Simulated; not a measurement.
# Li4O2, PBE: a self-consistent calculation at fixed positions

Program: an electronic-structure code (development build), plane waves with its own PAW datasets. The cell is a crystal's, with a point defect. It was generated, and needn't be a real material.

## Input

Lengths are in Å, energies in eV and positions fractional. Keys for the starting density, mixing and convergence are left out.

```yaml
crystal:
  lattice:
    - [-4.574066, 2.29074, 2.286272]
    - [2.288667, -0.004183, 2.293723]
    - [2.285886, 2.28985, -0.001403]
  atoms:
    - { symbol: Li, position: [0.12652, 0.373564, 0.385578] }
    - { symbol: Li, position: [0.613139, 0.883399, 0.842915] }
    - { symbol: O, position: [0.380529, 0.101657, 0.149686] }
    - { symbol: Li, position: [0.870258, 0.595645, 0.699145] }
    - { symbol: Li, position: [0.248988, 0.765414, 0.730555] }
    - { symbol: O, position: [0.756393, 0.255147, 0.212055] }
kpoints:
  mp_grid: { grid: [4, 6, 6], shift: [0.5, 0.0, 0.5] }
magnetization:
  spin_polarized: false
scf:
  occupations: { method: fermi_dirac }
  lower_state_search: "off"
hamiltonian:
  pseudopotentials: { kind: paw }
  xc: pbe
basis:
  ecutwfc: 420
```

## Result

- Free energy: -1954.0011 eV per cell, -325.6668 eV per atom (its zero depends on the PAW datasets)
- Energy extrapolated to zero smearing: -1954.0010 eV per cell
- Valence electrons: 24
- k-points at the start of the run: 72
- Spin: not polarised

Electrons near each atom are the smooth valence density's integral over a sphere (radii in Å: Li 1.40, O 0.95). The spheres may overlap, only waves up to 11 Å⁻¹ are summed, and the values aren't ionic charges.

| Atom | Electrons |
|---|---|
| Li 1 | 3.39 |
| Li 2 | 3.59 |
| O 3 | 5.60 |
| Li 4 | 4.19 |
| Li 5 | 3.75 |
| O 6 | 5.70 |

Long-wave Fourier components of the smooth valence density, as its integral over the cell times exp(-iG·r), in electrons:

| h k l | d, Å | Re | Im |
|---|---|---|---|
| 1 0 0 | 5.284 | -2.30 | 1.02 |
| 0 1 0 | 2.767 | 2.10 | -4.15 |
| 0 0 1 | 2.764 | 2.46 | -3.89 |
| 1 -1 -1 | 2.759 | 0.50 | -4.83 |
| 1 -1 0 | 2.649 | -7.04 | -2.41 |
| 1 0 -1 | 2.644 | -4.15 | -0.70 |
| 0 1 1 | 2.642 | -6.43 | -3.18 |
| 2 0 0 | 2.642 | -5.61 | 2.87 |
| 1 1 0 | 2.292 | -3.14 | -1.32 |
| 1 0 1 | 2.291 | -2.98 | 1.83 |
| 2 -1 -1 | 2.287 | -3.25 | -1.56 |
| 2 -1 0 | 2.103 | -0.88 | -0.49 |
| 2 0 -1 | 2.100 | -1.97 | 0.22 |
| 1 1 1 | 2.100 | -0.59 | -0.97 |

This state isn't known to be the ground state.
